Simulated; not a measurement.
# BrAg, PBE: a self-consistent calculation at fixed positions

Program: an electronic-structure code (development build), plane waves with its own PAW datasets. The cell is a known structure type with other elements put in, at an estimated volume. It was generated, and needn't be a real material.

## Input

Lengths are in Å, energies in eV and positions fractional. Keys for the starting density, mixing and convergence are left out.

```yaml
crystal:
  lattice:
    - [0.0, 2.950879, 2.950879]
    - [2.950879, 0.0, 2.950879]
    - [2.950879, 2.950879, 0.0]
  atoms:
    - { symbol: Br, position: [0.0, 0.0, 0.0] }
    - { symbol: Ag, position: [0.25, 0.25, 0.25] }
kpoints:
  mp_grid: { grid: [5, 5, 5], shift: [0.0, 0.0, 0.0] }
magnetization:
  spin_polarized: false
scf:
  occupations: { method: fermi_dirac }
  lower_state_search: "off"
hamiltonian:
  pseudopotentials: { kind: paw }
  xc: pbe
basis:
  ecutwfc: 420
```

## Result

- Free energy: -10374.1639 eV per cell, -5187.0819 eV per atom (its zero depends on the PAW datasets)
- Energy extrapolated to zero smearing: -10374.1637 eV per cell
- Valence electrons: 26
- k-points at the start of the run: 10
- Spin: not polarised

Electrons near each atom are the smooth valence density's integral over a sphere (radii in Å: Br 1.40, Ag 1.40). The spheres may overlap, only waves up to 11 Å⁻¹ are summed, and the values aren't ionic charges.

| Atom | Electrons |
|---|---|
| Br 1 | 6.26 |
| Ag 2 | 18.14 |

Long-wave Fourier components of the smooth valence density, as its integral over the cell times exp(-iG·r), in electrons:

| h k l | d, Å | Re | Im |
|---|---|---|---|
| 0 0 1 | 3.407 | 3.50 | -13.7 |
| 0 1 0 | 3.407 | 3.50 | -13.7 |
| 1 0 0 | 3.407 | 3.50 | -13.7 |
| 1 1 1 | 3.407 | 3.50 | 13.7 |
| 0 1 1 | 2.951 | -9.76 | 0.00 |
| 1 0 1 | 2.951 | -9.76 | 0.00 |
| 1 1 0 | 2.951 | -9.76 | 0.00 |
| 0 1 -1 | 2.087 | 9.87 | 0.00 |
| 1 0 -1 | 2.087 | 9.87 | 0.00 |
| 1 1 2 | 2.087 | 9.87 | 0.00 |
| 1 -1 0 | 2.087 | 9.87 | 0.00 |
| 1 2 1 | 2.087 | 9.87 | 0.00 |
| 2 1 1 | 2.087 | 9.87 | 0.00 |
| 0 1 2 | 1.779 | 0.30 | 7.05 |

This state isn't known to be the ground state.
